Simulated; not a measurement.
# ClBi2O4Yb, r2SCAN: a self-consistent calculation at fixed positions

Program: an electronic-structure code (development build), plane waves with its own PAW datasets. The cell matches entry 1526506 of the Crystallography Open Database, at 1.025 times its volume per atom.

## Input

Lengths are in Å, energies in eV and positions fractional. Keys for the starting density, mixing and convergence are left out.

```yaml
crystal:
  lattice:
    - [3.858863, 0.0, 0.0]
    - [0.0, 3.858863, 0.0]
    - [0.0, 0.0, 8.9295]
  atoms:
    - { symbol: Cl, position: [0.0, 0.0, 0.5] }
    - { symbol: Bi, position: [0.5, 0.5, 0.7194] }
    - { symbol: Bi, position: [0.5, 0.5, 0.2806] }
    - { symbol: O, position: [0.5, 0.0, 0.847] }
    - { symbol: O, position: [0.0, 0.5, 0.847] }
    - { symbol: O, position: [0.5, 0.0, 0.153] }
    - { symbol: O, position: [0.0, 0.5, 0.153] }
    - { symbol: Yb, position: [0.0, 0.0, 0.0] }
kpoints:
  mp_grid: { grid: [5, 5, 2], shift: [0.5, 0.5, 0.0] }
magnetization:
  spin_polarized: false
scf:
  occupations: { method: gaussian, width: 0.0432 }
  lower_state_search: standard
hamiltonian:
  pseudopotentials: { kind: paw }
  xc: r2scan
basis:
  ecutwfc: 500
```

## Result

- Free energy: -41991.5477 eV per cell, -5248.9435 eV per atom (its zero depends on the PAW datasets)
- Energy extrapolated to zero smearing: -41991.5430 eV per cell
- Valence electrons: 85
- k-points at the start of the run: 12
- Spin: not polarised

Electrons near each atom are the smooth valence density's integral over a sphere (radii in Å: Cl 1.28, Bi 1.40, O 0.95, Yb 1.40). The spheres may overlap, only waves up to 11 Å⁻¹ are summed, and the values aren't ionic charges.

| Atom | Electrons |
|---|---|
| Cl 1 | 6.21 |
| Bi 2 | 12.69 |
| Bi 3 | 12.69 |
| O 4 | 5.72 |
| O 5 | 5.72 |
| O 6 | 5.72 |
| O 7 | 5.72 |
| Yb 8 | 22.00 |

Long-wave Fourier components of the smooth valence density, as its integral over the cell times exp(-iG·r), in electrons:

| h k l | d, Å | Re | Im |
|---|---|---|---|
| 0 0 1 | 8.930 | 24.3 | 0.00 |
| 0 0 2 | 4.465 | -2.40 | 0.00 |
| 0 1 0 | 3.859 | 3.86 | 0.00 |
| 1 0 0 | 3.859 | 3.86 | 0.00 |
| 0 1 1 | 3.542 | 17.2 | 0.00 |
| 0 1 -1 | 3.542 | 17.2 | 0.00 |
| 1 0 1 | 3.542 | 17.2 | 0.00 |
| 1 0 -1 | 3.542 | 17.2 | 0.00 |
| 0 0 3 | 2.977 | 3.86 | 0.00 |
| 0 1 2 | 2.920 | 33.6 | 0.00 |
| 0 1 -2 | 2.920 | 33.6 | 0.00 |
| 1 0 2 | 2.920 | 33.6 | 0.00 |
| 1 0 -2 | 2.920 | 33.6 | 0.00 |
| 1 1 0 | 2.729 | 15.6 | 0.00 |

This state isn't known to be the ground state.
